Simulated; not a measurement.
# Li2Zn2P2, revPBE: a self-consistent calculation at fixed positions

Program: an electronic-structure code (development build), plane waves with its own PAW datasets. The cell is strained, with displaced atoms. It was generated, and needn't be a real material.

## Input

Lengths are in Å, energies in eV and positions fractional. Keys for the starting density, mixing and convergence are left out.

```yaml
crystal:
  lattice:
    - [-2.775638, 5.455602, 2.803414]
    - [2.804426, 0.031694, 2.768815]
    - [2.87738, 2.799303, -0.041261]
  atoms:
    - { symbol: Li, position: [0.389825, 0.131991, 0.710425] }
    - { symbol: Li, position: [0.884632, 0.631392, 0.760809] }
    - { symbol: Zn, position: [0.169612, 0.347787, 0.211973] }
    - { symbol: Zn, position: [0.616094, 0.851058, 0.23136] }
    - { symbol: P, position: [0.02188, 0.013187, 0.943528] }
    - { symbol: P, position: [0.512386, 0.525735, 0.020631] }
kpoints:
  mp_grid: { grid: [3, 5, 6], shift: [0.0, 0.0, 0.5] }
magnetization:
  spin_polarized: false
scf:
  occupations: { method: fermi_dirac }
  lower_state_search: "off"
hamiltonian:
  pseudopotentials: { kind: paw }
  xc: revpbe
basis:
  ecutwfc: 420
```

## Result

- Free energy: -8574.4048 eV per cell, -1429.0675 eV per atom (its zero depends on the PAW datasets)
- Energy extrapolated to zero smearing: -8574.4047 eV per cell
- Valence electrons: 40
- k-points at the start of the run: 45
- Spin: not polarised

Electrons near each atom are the smooth valence density's integral over a sphere (radii in Å: Li 1.40, Zn 1.40, P 1.39). The spheres may overlap, only waves up to 11 Å⁻¹ are summed, and the values aren't ionic charges.

| Atom | Electrons |
|---|---|
| Li 1 | 3.34 |
| Li 2 | 3.12 |
| Zn 3 | 11.55 |
| Zn 4 | 11.58 |
| P 5 | 4.70 |
| P 6 | 5.06 |

Long-wave Fourier components of the smooth valence density, as the integral over the cell of the density times exp(-iG·r), in electrons:

| h k l | d, Å | Re | Im |
|---|---|---|---|
| 1 0 0 | 6.412 | -2.87 | -2.48 |
| 0 1 1 | 3.411 | -1.02 | 0.66 |
| 1 0 1 | 3.377 | -1.05 | 2.68 |
| 0 1 0 | 3.352 | 0.14 | 0.05 |
| 0 0 1 | 3.293 | 7.09 | -13.0 |
| 1 1 1 | 3.229 | 0.13 | 12.6 |
| 2 0 0 | 3.206 | 1.05 | -13.1 |
| 1 -1 0 | 3.181 | 8.61 | 12.7 |
| 1 -1 -1 | 2.832 | -14.7 | 7.08 |
| 1 1 0 | 2.798 | -16.5 | -1.09 |
| 2 0 1 | 2.755 | -16.0 | 0.62 |
| 1 0 -1 | 2.622 | 2.01 | -3.46 |
| 2 1 1 | 2.544 | 2.86 | -2.22 |
| 2 -1 0 | 2.521 | 2.02 | -4.94 |

This state isn't known to be the ground state.
